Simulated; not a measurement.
# NiMn3N, a composed functional: a self-consistent calculation at fixed positions

Program: an electronic-structure code (development build), plane waves with its own PAW datasets. The cell is strained, with displaced atoms. It was generated, and needn't be a real material.

## Input

Lengths are in Å, energies in eV and positions fractional. Keys for the starting density, mixing and convergence are left out.

```yaml
crystal:
  lattice:
    - [3.888951, 0.024451, -0.046768]
    - [0.024451, 3.895187, 0.023143]
    - [-0.046768, 0.023143, 4.021404]
  atoms:
    - { symbol: Ni, position: [0.982914, 0.001534, 0.986363], spin: 2.0 }
    - { symbol: Mn, position: [0.032817, 0.480013, 0.477042], spin: -4.5 }
    - { symbol: Mn, position: [0.477827, 0.05993, 0.511367], spin: 4.5 }
    - { symbol: Mn, position: [0.502362, 0.523288, 0.991791], spin: -4.5 }
    - { symbol: "N", position: [0.487688, 0.481565, 0.489583] }
kpoints:
  mp_grid: { grid: [3, 3, 3], shift: [0, 0, 0] }
magnetization:
  spin_polarized: true
scf:
  occupations: { method: fermi_dirac }
hamiltonian:
  pseudopotentials: { kind: paw }
  xc: { exchange: pbesol, correlation: pbesol, exx: { coeff: 0.062 } }
basis:
  ecutwfc: 420
```

## Result

The hybrid ran on the mesh above. Its free energy and density were then corrected to a 5×5×5 mesh, by adding the change that a PBEsol run showed between the two meshes.

- Free energy: -17796.9651 eV per cell, -3559.3930 eV per atom (its zero depends on the PAW datasets)
- Valence electrons: 68
- k-points at the start of the run: 14
- Spin: collinear
- Total spin moment of the cell: about -4.0 μB

Electrons near each atom are the smooth valence density's integral over a sphere (radii in Å: Ni 1.38, Mn 1.40, N 1.02). The spheres may overlap, only waves up to 11 Å⁻¹ are summed, and the values aren't ionic charges. The spin moments are the program's own, from other spheres that don't overlap.

| Atom | Electrons | Spin moment, μB |
|---|---|---|
| Ni 1 | 17.49 | -0.36 |
| Mn 2 | 15.03 | -2.63 |
| Mn 3 | 15.31 | 2.32 |
| Mn 4 | 14.63 | -3.08 |
| N 5 | 5.41 | 0.03 |

Long-wave Fourier components of the smooth valence density, as the integral over the cell of the density times exp(-iG·r), in electrons:

| h k l | d, Å | Re | Im |
|---|---|---|---|
| 0 0 1 | 4.020 | -0.58 | 0.81 |
| 0 1 0 | 3.895 | -1.21 | -4.76 |
| 1 0 0 | 3.888 | -0.79 | -2.61 |
| 1 0 -1 | 2.829 | 6.84 | 6.56 |
| 0 1 1 | 2.814 | 7.00 | 9.55 |
| 0 1 -1 | 2.781 | 6.97 | 3.70 |
| 1 1 0 | 2.769 | 6.41 | 3.48 |
| 1 0 1 | 2.762 | 6.08 | 3.91 |
| 1 -1 0 | 2.734 | 7.97 | 1.02 |
| 1 1 -1 | 2.290 | 34.0 | -5.32 |
| 1 -1 -1 | 2.288 | 32.0 | 2.12 |
| 1 1 1 | 2.272 | 33.7 | -1.55 |
| 1 -1 1 | 2.235 | 32.5 | 5.75 |
| 0 0 2 | 2.010 | 34.7 | 3.92 |

This state isn't known to be the ground state. The atoms' spin moments are those before the correction to the finer mesh.
